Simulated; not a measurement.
# BiO4BrEr, a composed functional +U: a self-consistent calculation at fixed positions

Program: an electronic-structure code (development build), plane waves with its own PAW datasets. The cell is a crystal's, with a point defect. It was generated, and needn't be a real material.

## Input

Lengths are in Å, energies in eV and positions fractional. Keys for the starting density, mixing and convergence are left out.

```yaml
crystal:
  lattice:
    - [3.879172, -0.061938, -0.038667]
    - [-0.061938, 3.775102, 0.042389]
    - [-0.091584, 0.100399, 9.256971]
  atoms:
    - { symbol: Bi, position: [0.491107, 0.482543, 0.732559] }
    - { symbol: O, position: [0.493133, 0.973394, 0.836612] }
    - { symbol: O, position: [0.988942, 0.491453, 0.842728] }
    - { symbol: O, position: [0.494543, 0.018221, 0.133689] }
    - { symbol: O, position: [0.008927, 0.489922, 0.155451] }
    - { symbol: Br, position: [0.013286, 0.011218, 0.489969] }
    - { symbol: Er, position: [0.984236, 0.992586, 0.002367] }
kpoints:
  mp_grid: { grid: [5, 5, 2], shift: [0.0, 0.5, 0.0] }
magnetization:
  spin_polarized: false
scf:
  occupations: { method: methfessel_paxton, width: 0.0199 }
hamiltonian:
  pseudopotentials: { kind: paw }
  xc: { exchange: { rpbe: 0.24, b88: 0.76 }, correlation: pbe }
  hubbard:
    projectors: all-electron-ortho-atomic
    sites: [{ species: Er, l: f, u: 5.87, j: 0.68 }]
basis:
  ecutwfc: 420
```

## Result

- Free energy: -29610.2616 eV per cell, -4230.0374 eV per atom (its zero depends on the PAW datasets)
- Energy extrapolated to zero smearing: -29610.2615 eV per cell
- Valence electrons: 68
- k-points at the start of the run: 26
- Spin: not polarised

Electrons near each atom are the smooth valence density's integral over a sphere (radii in Å: Bi 1.40, O 0.95, Br 1.40, Er 1.40). The spheres may overlap, only waves up to 11 Å⁻¹ are summed, and the values aren't ionic charges.

| Atom | Electrons |
|---|---|
| Bi 1 | 12.87 |
| O 2 | 5.72 |
| O 3 | 5.70 |
| O 4 | 5.35 |
| O 5 | 5.30 |
| Br 6 | 5.87 |
| Er 7 | 19.96 |

Eigenvalues of the Hubbard occupation matrices (for one spin):

- Er 7 4f: 0.04 0.59 0.99 0.99 1.00 1.00 1.00

Long-wave Fourier components of the smooth valence density, as its integral over the cell times exp(-iG·r), in electrons:

| h k l | d, Å | Re | Im |
|---|---|---|---|
| 0 0 1 | 9.254 | 26.2 | 13.5 |
| 0 0 2 | 4.627 | 4.67 | -2.81 |
| 1 0 0 | 3.877 | 10.9 | 0.42 |
| 0 1 0 | 3.773 | 10.8 | -0.88 |
| 1 0 -1 | 3.601 | 12.9 | 11.8 |
| 1 0 1 | 3.552 | 12.9 | -8.15 |
| 0 1 1 | 3.520 | 13.4 | -8.03 |
| 0 1 -1 | 3.468 | 13.7 | 9.61 |
| 0 0 3 | 3.085 | -2.53 | -11.1 |
| 1 0 -2 | 3.000 | 24.5 | -0.43 |
| 0 1 2 | 2.955 | 24.1 | 2.36 |
| 1 0 2 | 2.944 | 23.1 | 3.77 |
| 0 1 -2 | 2.894 | 26.2 | 0.06 |
| 1 -1 0 | 2.748 | 6.39 | 0.64 |

This state isn't known to be the ground state.
